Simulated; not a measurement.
# Pb2NiTeO6, PBEsol +U: a self-consistent calculation at fixed positions

Program: an electronic-structure code (development build), plane waves with its own PAW datasets. The cell is a known structure type with other elements put in, then strained and with its atoms displaced. It was generated, and needn't be a real material.

## Input

Lengths are in Å, energies in eV and positions fractional. Keys for the starting density, mixing and convergence are left out.

```yaml
crystal:
  lattice:
    - [-2.934186, 2.82032, 4.235956]
    - [2.81538, -2.889891, 4.201132]
    - [2.892553, 2.848258, -4.285165]
  atoms:
    - { symbol: Pb, position: [0.252505, 0.743537, 0.50179] }
    - { symbol: Pb, position: [0.753057, 0.251999, 0.498391] }
    - { symbol: Ni, position: [0.995183, 0.992426, 0.990992] }
    - { symbol: Te, position: [0.508553, 0.48846, 0.999128] }
    - { symbol: O, position: [0.267256, 0.27683, 0.521287] }
    - { symbol: O, position: [0.26363, 0.737506, 0.010417] }
    - { symbol: O, position: [0.73423, 0.731194, 0.458559] }
    - { symbol: O, position: [0.729789, 0.246548, 0.992797] }
    - { symbol: O, position: [0.25186, 0.260507, 0.00409] }
    - { symbol: O, position: [0.74983, 0.759993, 0.01609] }
kpoints:
  mp_grid: { grid: [4, 4, 5], shift: [0.0, 0.5, 0.0] }
magnetization:
  spin_polarized: false
scf:
  occupations: { method: fermi_dirac }
  lower_state_search: "off"
hamiltonian:
  pseudopotentials: { kind: paw }
  xc: pbesol
  hubbard:
    projectors: all-electron-ortho-atomic
    sites: [{ species: Ni, l: d, u_eff: 1.22 }]
basis:
  ecutwfc: 420
```

## Result

- Free energy: -39574.1815 eV per cell, -3957.4182 eV per atom (its zero depends on the PAW datasets)
- Energy extrapolated to zero smearing: -39574.1224 eV per cell
- Valence electrons: 98
- k-points at the start of the run: 40
- Spin: not polarised

Electrons near each atom are the smooth valence density's integral over a sphere (radii in Å: Pb 1.40, Ni 1.38, Te 1.40, O 0.95). The spheres may overlap, only waves up to 11 Å⁻¹ are summed, and the values aren't ionic charges.

| Atom | Electrons |
|---|---|
| Pb 1 | 11.71 |
| Pb 2 | 11.71 |
| Ni 3 | 17.35 |
| Te 4 | 15.19 |
| O 5 | 5.66 |
| O 6 | 5.61 |
| O 7 | 5.72 |
| O 8 | 5.69 |
| O 9 | 5.57 |
| O 10 | 5.57 |

Eigenvalues of the Hubbard occupation matrices (for one spin):

- Ni 3 3d: 0.61 0.64 0.99 0.99 0.99

Long-wave Fourier components of the smooth valence density, as its integral over the cell times exp(-iG·r), in electrons:

| h k l | d, Å | Re | Im |
|---|---|---|---|
| 1 0 -1 | 4.791 | 1.21 | 0.31 |
| 0 1 -1 | 4.742 | 2.40 | -0.91 |
| 1 0 0 | 4.667 | 1.26 | 1.07 |
| 0 1 0 | 4.663 | 1.15 | -0.08 |
| 1 1 -1 | 4.217 | 17.7 | 0.47 |
| 1 -1 0 | 4.051 | 17.6 | 0.03 |
| 0 0 1 | 3.991 | 17.8 | -0.47 |
| 1 1 -2 | 2.947 | 28.2 | 1.24 |
| 2 0 -1 | 2.934 | 28.0 | -3.02 |
| 0 2 -1 | 2.909 | 27.7 | 0.78 |
| 1 -1 -1 | 2.853 | 27.4 | -0.97 |
| 1 1 0 | 2.853 | 27.5 | 2.61 |
| 1 -1 1 | 2.834 | 27.3 | -1.40 |
| 2 1 -2 | 2.551 | 4.90 | 0.34 |

This state isn't known to be the ground state.
